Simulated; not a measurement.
# Ti2Rh6, r2SCAN +U: a self-consistent calculation at fixed positions

Program: an electronic-structure code (development build), plane waves with its own PAW datasets. The cell is a slab in vacuum. It was generated, and needn't be a real material.

## Input

Lengths are in Å, energies in eV and positions fractional. Keys for the starting density, mixing and convergence are left out.

```yaml
crystal:
  lattice:
    - [4.042419, 0.0, 0.0]
    - [-0.161054, 3.925551, 0.0]
    - [0.0, 0.0, 22.92778941]
  atoms:
    - { symbol: Ti, position: [0.013094, 0.019163, 0.45411777] }
    - { symbol: Ti, position: [0.018644, 0.961646, 0.62927085] }
    - { symbol: Rh, position: [0.537879, 0.479292, 0.46156467] }
    - { symbol: Rh, position: [0.495951, 0.416944, 0.61530332] }
    - { symbol: Rh, position: [0.984142, 0.461357, 0.37423985] }
    - { symbol: Rh, position: [0.956624, 0.439387, 0.53808149] }
    - { symbol: Rh, position: [0.464422, 0.91763, 0.37072916] }
    - { symbol: Rh, position: [0.466372, 0.9574, 0.54449014] }
kpoints:
  mp_grid: { grid: [5, 5, 1], shift: [0.5, 0.5, 0.0] }
magnetization:
  spin_polarized: false
scf:
  occupations: { method: gaussian, width: 0.0352 }
  lower_state_search: "off"
hamiltonian:
  pseudopotentials: { kind: paw }
  xc: r2scan
  hubbard:
    projectors: all-electron-ortho-atomic
    sites:
      - { species: Rh, l: d, u_eff: 1.45 }
      - { species: Ti, l: d, u_eff: 3.1 }
efield:
  axis: 3
  dipole_correction: true
basis:
  ecutwfc: 500
```

## Result

- Free energy: -43486.8945 eV per cell, -5435.8618 eV per atom (its zero depends on the PAW datasets)
- Energy extrapolated to zero smearing: -43486.8896 eV per cell
- Valence electrons: 126
- k-points at the start of the run: 13
- Spin: not polarised

Electrons near each atom are the smooth valence density's integral over a sphere (radii in Å: Ti 1.40, Rh 1.40). The spheres may overlap, only waves up to 11 Å⁻¹ are summed, and the values aren't ionic charges.

| Atom | Electrons |
|---|---|
| Ti 1 | 10.80 |
| Ti 2 | 10.52 |
| Rh 3 | 16.38 |
| Rh 4 | 16.38 |
| Rh 5 | 16.17 |
| Rh 6 | 16.46 |
| Rh 7 | 16.10 |
| Rh 8 | 16.44 |

Eigenvalues of the Hubbard occupation matrices (for one spin):

- Ti 1 3d: 0.18 0.21 0.22 0.27 0.34
- Ti 2 3d: 0.12 0.14 0.18 0.22 0.54
- Rh 3 4d: 0.73 0.75 0.86 0.89 0.92
- Rh 4 4d: 0.80 0.83 0.84 0.86 0.92
- Rh 5 4d: 0.77 0.79 0.86 0.87 0.92
- Rh 6 4d: 0.75 0.78 0.85 0.88 0.90
- Rh 7 4d: 0.76 0.80 0.84 0.90 0.92
- Rh 8 4d: 0.75 0.78 0.85 0.88 0.91

Long-wave Fourier components of the smooth valence density, as its integral over the cell times exp(-iG·r), in electrons:

| h k l | d, Å | Re | Im |
|---|---|---|---|
| 0 0 1 | 22.928 | -105 | -3.20 |
| 0 0 2 | 11.464 | 53.0 | 2.67 |
| 0 0 3 | 7.643 | -0.82 | 2.22 |
| 0 0 4 | 5.732 | -26.5 | -8.42 |
| 0 0 5 | 4.586 | 22.5 | 11.5 |
| 1 0 0 | 4.039 | -8.46 | 0.15 |
| 1 0 1 | 3.978 | 7.72 | -3.50 |
| 1 0 -1 | 3.978 | 7.18 | 1.49 |
| 0 1 0 | 3.926 | -8.01 | -5.38 |
| 0 1 1 | 3.869 | 12.3 | 5.74 |
| 0 1 -1 | 3.869 | 2.81 | 4.76 |
| 0 0 6 | 3.821 | -0.57 | -9.16 |
| 1 0 2 | 3.809 | -5.44 | 7.37 |
| 1 0 -2 | 3.809 | -4.15 | -1.47 |

This state isn't known to be the ground state.
